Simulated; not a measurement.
# I4Cr2, r2SCAN: a self-consistent calculation at fixed positions

Program: an electronic-structure code (development build), plane waves with its own PAW datasets. The cell is disordered. It was generated, and needn't be a real material.

## Input

Lengths are in Å, energies in eV and positions fractional. Keys for the starting density, mixing and convergence are left out.

```yaml
crystal:
  lattice:
    - [6.249277, -0.487266, 1.498847]
    - [0.14776, 5.594532, -0.163673]
    - [0.147201, 0.788568, 6.219525]
  atoms:
    - { symbol: I, position: [0.122541, 0.811893, 0.018392] }
    - { symbol: I, position: [0.420046, 0.621853, 0.456734] }
    - { symbol: I, position: [0.529559, 0.163939, 0.171349] }
    - { symbol: I, position: [0.987573, 0.333748, 0.802333] }
    - { symbol: Cr, position: [0.015019, 0.269606, 0.304174] }
    - { symbol: Cr, position: [0.555689, 0.100163, 0.673161] }
kpoints:
  mp_grid: { grid: [3, 3, 3], shift: [0.5, 0.0, 0.0] }
magnetization:
  spin_polarized: false
scf:
  occupations: { method: gaussian, width: 0.1123 }
  lower_state_search: "off"
hamiltonian:
  pseudopotentials: { kind: paw }
  xc: r2scan
basis:
  ecutwfc: 500
```

## Result

- Free energy: -36867.9780 eV per cell, -6144.6630 eV per atom (its zero depends on the PAW datasets)
- Energy extrapolated to zero smearing: -36867.9655 eV per cell
- Valence electrons: 96
- k-points at the start of the run: 14
- Spin: not polarised

Electrons near each atom are the smooth valence density's integral over a sphere (radii in Å: I 1.40, Cr 1.40). The spheres may overlap, only waves up to 11 Å⁻¹ are summed, and the values aren't ionic charges.

| Atom | Electrons |
|---|---|
| I 1 | 15.04 |
| I 2 | 15.04 |
| I 3 | 15.05 |
| I 4 | 15.05 |
| Cr 5 | 12.53 |
| Cr 6 | 12.53 |

Long-wave Fourier components of the smooth valence density, as the integral over the cell of the density times exp(-iG·r), in electrons:

| h k l | d, Å | Re | Im |
|---|---|---|---|
| 1 0 0 | 6.229 | -1.47 | -10.5 |
| 0 0 1 | 6.042 | 2.30 | -5.39 |
| 0 1 0 | 5.553 | 3.51 | -20.4 |
| 1 0 1 | 5.011 | 14.5 | 3.30 |
| 0 1 1 | 4.344 | 11.3 | 0.29 |
| 1 -1 0 | 4.328 | -27.8 | 9.34 |
| 1 1 0 | 3.983 | 5.48 | 0.59 |
| 1 0 -1 | 3.877 | 23.9 | -7.89 |
| 0 1 -1 | 3.873 | 10.5 | 1.88 |
| 1 1 1 | 3.773 | 1.98 | 0.38 |
| 1 -1 1 | 3.669 | -11.6 | -33.3 |
| 1 -1 -1 | 3.385 | -5.77 | -15.4 |
| 2 0 0 | 3.114 | 42.4 | -11.7 |
| 2 0 1 | 3.103 | -3.65 | -19.1 |

This state isn't known to be the ground state. Spin polarisation was switched off, and a magnetic state may lie much lower.
